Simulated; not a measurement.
# La4Fe4O12, r2SCAN: a self-consistent calculation at fixed positions

Program: an electronic-structure code (development build), plane waves with its own PAW datasets. The cell is strained, with displaced atoms. It was generated, and needn't be a real material. It carries a charge of +2 e.

## Input

Lengths are in Å, energies in eV and positions fractional. Keys for the starting density, mixing and convergence are left out.

```yaml
crystal:
  lattice:
    - [2.73707, 1.674232, 4.6817]
    - [-5.479402, -3.170743, 4.621632]
    - [2.707032, -4.78991, -0.064397]
  atoms:
    - { symbol: La, position: [0.460976, 0.230593, 0.000758] }
    - { symbol: La, position: [0.034276, 0.749525, 0.51571] }
    - { symbol: La, position: [0.495467, 0.760655, 0.039928] }
    - { symbol: La, position: [0.011483, 0.231492, 0.502172] }
    - { symbol: Fe, position: [0.995353, 0.986168, 0.049296] }
    - { symbol: Fe, position: [0.498939, 0.504431, 0.461484] }
    - { symbol: Fe, position: [7.0e-06, 0.490234, 0.979963] }
    - { symbol: Fe, position: [0.456603, 0.990791, 0.499062] }
    - { symbol: O, position: [0.781804, 0.470372, 0.277243] }
    - { symbol: O, position: [0.266838, 0.971071, 0.783772] }
    - { symbol: O, position: [0.509503, 0.757238, 0.422594] }
    - { symbol: O, position: [0.062533, 0.241972, 0.929461] }
    - { symbol: O, position: [0.199613, 0.048983, 0.269212] }
    - { symbol: O, position: [0.722293, 0.552456, 0.773113] }
    - { symbol: O, position: [0.732697, 0.985578, 0.254468] }
    - { symbol: O, position: [0.24451, 0.513587, 0.674105] }
    - { symbol: O, position: [0.036239, 0.755458, 0.051241] }
    - { symbol: O, position: [0.494928, 0.256486, 0.5597] }
    - { symbol: O, position: [0.267142, 0.450007, 0.237704] }
    - { symbol: O, position: [0.828334, 0.936074, 0.678558] }
kpoints:
  mp_grid: { grid: [3, 3, 4], shift: [0.0, 0.5, 0.5] }
magnetization:
  spin_polarized: false
scf:
  occupations: { method: fermi_dirac, width: 0.0208 }
  lower_state_search: "off"
hamiltonian:
  pseudopotentials: { kind: paw }
  xc: r2scan
total_charge: 2
basis:
  ecutwfc: 500
```

## Result

- Free energy: -49860.7457 eV per cell, -2493.0373 eV per atom (its zero depends on the PAW datasets)
- Energy extrapolated to zero smearing: -49860.7197 eV per cell
- Valence electrons: 178
- k-points at the start of the run: 18
- Spin: not polarised

Electrons near each atom are the smooth valence density's integral over a sphere (radii in Å: La 1.40, Fe 1.40, O 0.95). The spheres may overlap, only waves up to 11 Å⁻¹ are summed, and the values aren't ionic charges.

| Atom | Electrons |
|---|---|
| La 1 | 8.13 |
| La 2 | 8.33 |
| La 3 | 8.25 |
| La 4 | 8.17 |
| Fe 5 | 16.69 |
| Fe 6 | 16.45 |
| Fe 7 | 15.69 |
| Fe 8 | 16.07 |
| O 9 | 5.59 |
| O 10 | 5.67 |
| O 11 | 5.76 |
| O 12 | 5.69 |
| O 13 | 5.84 |
| O 14 | 5.56 |
| O 15 | 5.64 |
| O 16 | 5.65 |
| O 17 | 5.67 |
| O 18 | 5.61 |
| O 19 | 5.67 |
| O 20 | 5.64 |

Long-wave Fourier components of the smooth valence density, as the integral over the cell of the density times exp(-iG·r), in electrons:

| h k l | d, Å | Re | Im |
|---|---|---|---|
| 0 1 0 | 7.835 | 3.05 | 3.41 |
| 1 0 0 | 5.671 | 2.98 | -11.7 |
| 0 0 1 | 5.500 | -4.84 | -8.07 |
| 1 1 0 | 4.660 | -3.14 | -4.46 |
| 1 -1 0 | 4.530 | 9.83 | -2.92 |
| 0 1 1 | 4.506 | 1.69 | -4.06 |
| 0 1 -1 | 4.497 | -1.03 | 2.13 |
| 1 0 -1 | 4.007 | 41.8 | -3.21 |
| 0 2 0 | 3.917 | 42.7 | 7.62 |
| 1 0 1 | 3.892 | 44.6 | 3.58 |
| 1 1 -1 | 3.596 | -3.34 | 6.88 |
| 1 -1 -1 | 3.539 | -5.40 | 3.83 |
| 1 1 1 | 3.516 | -5.50 | -6.28 |
| 1 -1 1 | 3.455 | 4.11 | -7.59 |

This state isn't known to be the ground state. Spin polarisation was switched off, and a magnetic state may lie much lower.
